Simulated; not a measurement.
# O3Nd2, PBE with spin-orbit coupling: a self-consistent calculation at fixed positions

Program: an electronic-structure code (development build), plane waves with its own PAW datasets. The cell is a known structure type with other elements put in, at an estimated volume. It was generated, and needn't be a real material.

## Input

Lengths are in Å, energies in eV and positions fractional. Keys for the starting density, mixing and convergence are left out.

```yaml
crystal:
  lattice:
    - [1.973517, 3.418229, 0.0]
    - [-1.973517, 3.418229, 0.0]
    - [0.0, 0.0, 6.085965]
  atoms:
    - { symbol: O, position: [0.0, 0.0, 0.0] }
    - { symbol: O, position: [0.3333, 0.3334, 0.6488] }
    - { symbol: O, position: [0.6667, 0.6666, 0.3512] }
    - { symbol: Nd, position: [0.3333, 0.3334, 0.2422], spin: 3, spin_axis: [0.5, 0.86603, 0.0] }
    - { symbol: Nd, position: [0.6667, 0.6666, 0.7578], spin: 3, spin_axis: [0.5, 0.86603, 0.0] }
kpoints:
  mp_grid: { grid: [5, 5, 3], shift: [0.0, 0.0, 0.5] }
magnetization:
  noncollinear: true
  spin_orbit: true
scf:
  occupations: { method: fermi_dirac }
hamiltonian:
  pseudopotentials: { kind: paw_fr }
  xc: pbe
basis:
  ecutwfc: 420
```

## Result

- Free energy: -16387.4583 eV per cell, -3277.4917 eV per atom (its zero depends on the PAW datasets)
- Energy extrapolated to zero smearing: -16387.4222 eV per cell
- Valence electrons: 46
- k-points at the start of the run: 38
- Spin: spinor wavefunctions
- Total spin moment of the cell: about (2.9, 5.0, 0.1) μB

Electrons near each atom are the smooth valence density's integral over a sphere (radii in Å: O 0.95, Nd 1.40). The spheres may overlap, only waves up to 11 Å⁻¹ are summed, and the values aren't ionic charges. The spin moments are the program's own, under a smooth weight round each atom that overlaps its neighbours', so an atom can show some of a neighbour's spin and they needn't add up to the total.

| Atom | Electrons | Spin moment (x, y, z), μB |
|---|---|---|
| O 1 | 5.55 | -0.01, -0.03, 0.00 |
| O 2 | 5.66 | 0.01, 0.03, 0.00 |
| O 3 | 5.66 | 0.01, 0.03, 0.00 |
| Nd 4 | 11.50 | 1.37, 2.35, 0.06 |
| Nd 5 | 11.50 | 1.37, 2.35, 0.06 |

Long-wave Fourier components of the smooth valence density, as its integral over the cell times exp(-iG·r), in electrons:

| h k l | d, Å | Re | Im |
|---|---|---|---|
| 0 0 1 | 6.086 | 0.02 | 0.00 |
| 0 1 0 | 3.418 | -7.65 | 0.00 |
| 1 0 0 | 3.418 | -7.63 | 0.00 |
| 1 1 0 | 3.418 | -7.63 | 0.00 |
| 0 0 2 | 3.043 | -11.5 | 0.00 |
| 0 1 1 | 2.980 | 2.02 | 0.00 |
| 0 1 -1 | 2.980 | 11.9 | 0.00 |
| 1 0 1 | 2.980 | 2.02 | 0.00 |
| 1 0 -1 | 2.980 | 11.9 | 0.00 |
| 1 1 1 | 2.980 | 11.9 | 0.00 |
| 1 1 -1 | 2.980 | 2.02 | 0.00 |
| 0 1 2 | 2.273 | 2.20 | 0.00 |
| 0 1 -2 | 2.273 | 15.5 | 0.00 |
| 1 0 2 | 2.273 | 2.19 | 0.00 |

This state isn't known to be the ground state. An open f shell has many self-consistent states, and a run often ends in a higher one.
